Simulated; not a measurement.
# Nb4W7Sn, a composed functional: a self-consistent calculation at fixed positions

Program: an electronic-structure code (development build), plane waves with its own PAW datasets. The cell is a crystal's, with a point defect. It was generated, and needn't be a real material.

## Input

Lengths are in Å, energies in eV and positions fractional. Keys for the starting density, mixing and convergence are left out.

```yaml
crystal:
  lattice:
    - [-3.82877, -0.015402, 3.785112]
    - [3.812665, -0.062294, 3.769007]
    - [-0.046892, 7.505493, -0.077696]
  atoms:
    - { symbol: Nb, position: [0.980617, 0.250208, 0.118789] }
    - { symbol: Nb, position: [0.500118, 0.755813, 0.62698] }
    - { symbol: Nb, position: [0.9896, 0.760045, 0.881517] }
    - { symbol: Nb, position: [0.510347, 0.26771, 0.373024] }
    - { symbol: W, position: [0.999184, 0.011734, 0.498611] }
    - { symbol: W, position: [0.484317, 0.517287, 0.001355] }
    - { symbol: Sn, position: [0.238527, 0.254026, 0.757228] }
    - { symbol: W, position: [0.731469, 0.749827, 0.243818] }
    - { symbol: W, position: [0.247416, 0.756554, 0.25539] }
    - { symbol: W, position: [0.742396, 0.271896, 0.747681] }
    - { symbol: W, position: [0.988658, 0.500511, 0.497069] }
    - { symbol: W, position: [0.503086, 0.996241, 0.009001] }
kpoints:
  mp_grid: { grid: [4, 4, 3], shift: [0.0, 0.5, 0.0] }
magnetization:
  spin_polarized: false
scf:
  occupations: { method: fermi_dirac, width: 0.1153 }
  lower_state_search: "off"
hamiltonian:
  pseudopotentials: { kind: paw }
  xc: { exchange: r2scan, correlation: pbesol }
basis:
  ecutwfc: 500
```

## Result

- Free energy: -97195.3291 eV per cell, -8099.6108 eV per atom (its zero depends on the PAW datasets)
- Energy extrapolated to zero smearing: -97195.1491 eV per cell
- Valence electrons: 164
- k-points at the start of the run: 24
- Spin: not polarised

Electrons near each atom are the smooth valence density's integral over a sphere (radii in Å: Nb 1.40, W 1.40, Sn 1.40). The spheres may overlap, only waves up to 11 Å⁻¹ are summed, and the values aren't ionic charges.

| Atom | Electrons |
|---|---|
| Nb 1 | 11.06 |
| Nb 2 | 11.05 |
| Nb 3 | 11.08 |
| Nb 4 | 11.07 |
| W 5 | 12.64 |
| W 6 | 12.77 |
| Sn 7 | 12.80 |
| W 8 | 12.76 |
| W 9 | 12.68 |
| W 10 | 12.63 |
| W 11 | 12.64 |
| W 12 | 12.69 |

Long-wave Fourier components of the smooth valence density, as its integral over the cell times exp(-iG·r), in electrons:

| h k l | d, Å | Re | Im |
|---|---|---|---|
| 0 0 1 | 7.504 | 1.28 | -1.09 |
| 1 0 0 | 5.383 | -0.90 | 2.37 |
| 0 1 0 | 5.360 | -1.49 | 0.65 |
| 0 1 -1 | 4.410 | -14.1 | 2.85 |
| 1 0 -1 | 4.387 | -15.1 | -2.31 |
| 1 0 1 | 4.362 | -13.0 | 1.07 |
| 0 1 1 | 4.314 | 15.9 | 0.69 |
| 1 -1 0 | 3.821 | 0.50 | 2.16 |
| 1 1 0 | 3.776 | 1.72 | -4.08 |
| 0 0 2 | 3.752 | 0.47 | -0.19 |
| 1 -1 1 | 3.422 | 1.54 | 4.27 |
| 1 1 -1 | 3.402 | -1.70 | 3.17 |
| 1 -1 -1 | 3.388 | 0.42 | 0.06 |
| 1 1 1 | 3.346 | -0.72 | -0.88 |

This state isn't known to be the ground state.
